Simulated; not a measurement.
# Au4Cu4, r2SCAN: a self-consistent calculation at fixed positions

Program: an electronic-structure code (development build), plane waves with its own PAW datasets. The cell is a known structure type with other elements put in, at an estimated volume. It was generated, and needn't be a real material.

## Input

Lengths are in Å, energies in eV and positions fractional. Keys for the starting density, mixing and convergence are left out.

```yaml
crystal:
  lattice:
    - [6.15130632, 0.0, 0.0]
    - [0.0, 6.02629959, 0.0]
    - [0.0, 0.0, 3.28960734]
  atoms:
    - { symbol: Au, position: [0.184, 0.01, 0.25] }
    - { symbol: Au, position: [0.816, 0.99, 0.75] }
    - { symbol: Au, position: [0.684, 0.49, 0.75] }
    - { symbol: Au, position: [0.316, 0.51, 0.25] }
    - { symbol: Cu, position: [0.59, 0.195, 0.25] }
    - { symbol: Cu, position: [0.41, 0.805, 0.75] }
    - { symbol: Cu, position: [0.09, 0.305, 0.75] }
    - { symbol: Cu, position: [0.91, 0.695, 0.25] }
kpoints:
  mp_grid: { grid: [3, 3, 6], shift: [0.0, 0.0, 0.0] }
magnetization:
  spin_polarized: false
scf:
  occupations: { method: cold, width: 0.1558 }
  lower_state_search: "off"
hamiltonian:
  pseudopotentials: { kind: paw }
  xc: r2scan
basis:
  ecutwfc: 500
```

## Result

- Free energy: -79177.2478 eV per cell, -9897.1560 eV per atom (its zero depends on the PAW datasets)
- Energy extrapolated to zero smearing: -79177.2446 eV per cell
- Valence electrons: 152
- k-points at the start of the run: 16
- Spin: not polarised

Electrons near each atom are the smooth valence density's integral over a sphere (radii in Å: Au 1.40, Cu 1.40). The spheres may overlap, only waves up to 11 Å⁻¹ are summed, and the values aren't ionic charges.

| Atom | Electrons |
|---|---|
| Au 1 | 18.10 |
| Au 2 | 18.10 |
| Au 3 | 18.10 |
| Au 4 | 18.10 |
| Cu 5 | 18.76 |
| Cu 6 | 18.76 |
| Cu 7 | 18.76 |
| Cu 8 | 18.76 |

Long-wave Fourier components of the smooth valence density, as its integral over the cell times exp(-iG·r), in electrons:

| h k l | d, Å | Re | Im |
|---|---|---|---|
| 1 1 0 | 4.305 | 4.96 | 0.00 |
| 1 -1 0 | 4.305 | 4.96 | 0.00 |
| 2 0 0 | 3.076 | -7.33 | 0.00 |
| 0 2 0 | 3.013 | 1.66 | 0.00 |
| 1 0 1 | 2.901 | -10.8 | 0.00 |
| 1 0 -1 | 2.901 | 10.8 | 0.00 |
| 2 1 0 | 2.740 | -49.5 | 0.00 |
| 2 -1 0 | 2.740 | 49.5 | 0.00 |
| 1 2 0 | 2.706 | 14.1 | 0.00 |
| 1 -2 0 | 2.706 | -14.1 | 0.00 |
| 1 1 1 | 2.614 | 42.2 | 0.00 |
| 1 1 -1 | 2.614 | -42.2 | 0.00 |
| 1 -1 1 | 2.614 | -42.2 | 0.00 |
| 1 -1 -1 | 2.614 | 42.2 | 0.00 |

This state isn't known to be the ground state.
